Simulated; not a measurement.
# NaClO4Ag4Y2In2, a composed functional: a self-consistent calculation at fixed positions

Program: an electronic-structure code (development build), plane waves with its own PAW datasets. The cell is a stack of two films. It was generated, and needn't be a real material.

## Input

Lengths are in Å, energies in eV and positions fractional. Keys for the starting density, mixing and convergence are left out.

```yaml
crystal:
  lattice:
    - [4.985373, -0.02299, 0.018434]
    - [2.512596, -4.374938, 0.052685]
    - [0.047603, -0.129611, 12.939572]
  atoms:
    - { symbol: Na, position: [0.146654, 0.216986, 0.048047] }
    - { symbol: Cl, position: [0.827152, 0.908471, 0.230727] }
    - { symbol: O, position: [0.979876, 0.074652, 0.288056] }
    - { symbol: O, position: [0.981253, 0.548043, 0.265513] }
    - { symbol: O, position: [0.813666, 0.85468, 0.106308] }
    - { symbol: O, position: [0.508938, 0.013117, 0.273605] }
    - { symbol: Ag, position: [0.024178, 0.006069, 0.408732] }
    - { symbol: Ag, position: [0.417063, 0.287731, 0.693096] }
    - { symbol: Ag, position: [0.763838, 0.640655, 0.552712] }
    - { symbol: Ag, position: [0.079303, 0.977711, 0.839953] }
    - { symbol: "Y", position: [0.417042, 0.297789, 0.485707] }
    - { symbol: "Y", position: [0.765233, 0.63506, 0.780217] }
    - { symbol: In, position: [0.062566, 0.963186, 0.612761] }
    - { symbol: In, position: [0.449574, 0.310119, 0.915142] }
kpoints:
  mp_grid: { grid: [4, 4, 2], shift: [0.0, 0.0, 0.5] }
magnetization:
  spin_polarized: false
scf:
  occupations: { method: fermi_dirac, width: 0.0424 }
  lower_state_search: "off"
hamiltonian:
  pseudopotentials: { kind: paw }
  xc:
    exchange: { pbe: { weight: 1.0, kappa: 1.152, mu: 0.1971 } }
    correlation: lda
basis:
  ecutwfc: 420
```

## Result

- Free energy: -54437.4112 eV per cell, -3888.3865 eV per atom (its zero depends on the PAW datasets)
- Energy extrapolated to zero smearing: -54437.3829 eV per cell
- Valence electrons: 164
- k-points at the start of the run: 16
- Spin: not polarised

Electrons near each atom are the smooth valence density's integral over a sphere (radii in Å: Na 1.40, Cl 1.28, O 0.95, Ag 1.40, Y 1.40, In 1.40). The spheres may overlap, only waves up to 11 Å⁻¹ are summed, and the values aren't ionic charges.

| Atom | Electrons |
|---|---|
| Na 1 | 8.29 |
| Cl 2 | 8.68 |
| O 3 | 6.20 |
| O 4 | 5.67 |
| O 5 | 5.65 |
| O 6 | 5.85 |
| Ag 7 | 19.37 |
| Ag 8 | 18.22 |
| Ag 9 | 18.19 |
| Ag 10 | 18.15 |
| Y 11 | 8.92 |
| Y 12 | 8.89 |
| In 13 | 11.60 |
| In 14 | 11.52 |

Long-wave Fourier components of the smooth valence density, as its integral over the cell times exp(-iG·r), in electrons:

| h k l | d, Å | Re | Im |
|---|---|---|---|
| 0 0 1 | 12.937 | -25.8 | 22.5 |
| 0 0 2 | 6.469 | -5.53 | 6.70 |
| 0 1 0 | 4.363 | 29.6 | -11.7 |
| 1 1 0 | 4.346 | 1.79 | 12.2 |
| 0 0 3 | 4.312 | -6.22 | 9.76 |
| 1 0 0 | 4.312 | 24.7 | -0.64 |
| 0 1 1 | 4.159 | 6.79 | -21.6 |
| 1 1 1 | 4.140 | -5.83 | 9.06 |
| 0 1 -1 | 4.109 | -7.02 | 3.81 |
| 1 1 -1 | 4.099 | -2.62 | -2.53 |
| 1 0 -1 | 4.095 | -15.4 | 5.63 |
| 1 0 1 | 4.086 | 5.26 | -26.1 |
| 0 1 2 | 3.651 | -2.02 | 16.3 |
| 1 1 2 | 3.635 | 4.91 | 19.8 |

This state isn't known to be the ground state.
